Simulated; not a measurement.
# Si4N6Na2, r2SCAN: a self-consistent calculation at fixed positions

Program: an electronic-structure code (development build), plane waves with its own PAW datasets. The cell is disordered. It was generated, and needn't be a real material.

## Input

Lengths are in Å, energies in eV and positions fractional. Keys for the starting density, mixing and convergence are left out.

```yaml
crystal:
  lattice:
    - [4.880152, 0.331132, -0.285188]
    - [-0.762839, 5.756798, 0.331489]
    - [0.319051, -0.410603, 4.940596]
  atoms:
    - { symbol: Si, position: [0.363671, 0.436547, 0.458822] }
    - { symbol: Si, position: [0.474386, 0.8805, 0.314068] }
    - { symbol: Si, position: [0.720052, 0.206674, 0.556478] }
    - { symbol: Si, position: [0.142012, 0.093052, 0.449373] }
    - { symbol: "N", position: [0.870606, 0.848334, 0.311286] }
    - { symbol: "N", position: [0.091266, 0.630914, 0.313369] }
    - { symbol: "N", position: [0.746833, 0.519876, 0.350114] }
    - { symbol: "N", position: [0.104874, 0.829791, 0.029718] }
    - { symbol: "N", position: [0.897491, 0.556857, 0.013994] }
    - { symbol: "N", position: [0.936601, 0.300128, 0.19774] }
    - { symbol: Na, position: [0.340846, 0.233964, 0.942405] }
    - { symbol: Na, position: [0.543973, 0.756802, 0.813088] }
kpoints:
  mp_grid: { grid: [4, 3, 4], shift: [0.0, 0.0, 0.0] }
magnetization:
  spin_polarized: false
scf:
  occupations: { method: fermi_dirac }
  lower_state_search: "off"
hamiltonian:
  pseudopotentials: { kind: paw }
  xc: r2scan
basis:
  ecutwfc: 500
```

## Result

- Free energy: -7818.5601 eV per cell, -651.5467 eV per atom (its zero depends on the PAW datasets)
- Energy extrapolated to zero smearing: -7818.4755 eV per cell
- Valence electrons: 64
- k-points at the start of the run: 26
- Spin: not polarised

Electrons near each atom are the smooth valence density's integral over a sphere (radii in Å: Si 1.40, N 1.02, Na 1.40). The spheres may overlap, only waves up to 11 Å⁻¹ are summed, and the values aren't ionic charges.

| Atom | Electrons |
|---|---|
| Si 1 | 4.02 |
| Si 2 | 3.81 |
| Si 3 | 3.69 |
| Si 4 | 4.14 |
| N 5 | 4.83 |
| N 6 | 4.83 |
| N 7 | 4.79 |
| N 8 | 4.58 |
| N 9 | 4.58 |
| N 10 | 4.74 |
| Na 11 | 8.54 |
| Na 12 | 8.56 |

Long-wave Fourier components of the smooth valence density, as the integral over the cell of the density times exp(-iG·r), in electrons:

| h k l | d, Å | Re | Im |
|---|---|---|---|
| 0 1 0 | 5.800 | -4.41 | 5.13 |
| 0 0 1 | 4.965 | 6.24 | -9.25 |
| 1 0 0 | 4.889 | 2.42 | 0.42 |
| 1 -1 0 | 3.868 | 2.94 | -5.36 |
| 0 1 -1 | 3.836 | 0.17 | -4.09 |
| 0 1 1 | 3.711 | 0.39 | 3.34 |
| 1 1 0 | 3.620 | -9.02 | -3.96 |
| 1 0 -1 | 3.487 | -4.01 | 9.55 |
| 1 0 1 | 3.480 | 3.27 | -20.9 |
| 1 -1 1 | 3.083 | -4.62 | 0.42 |
| 1 -1 -1 | 3.021 | 7.77 | -9.41 |
| 1 1 -1 | 2.957 | -10.6 | 1.35 |
| 0 2 0 | 2.900 | -12.8 | 0.99 |
| 1 1 1 | 2.895 | -2.34 | -3.42 |

This state isn't known to be the ground state.
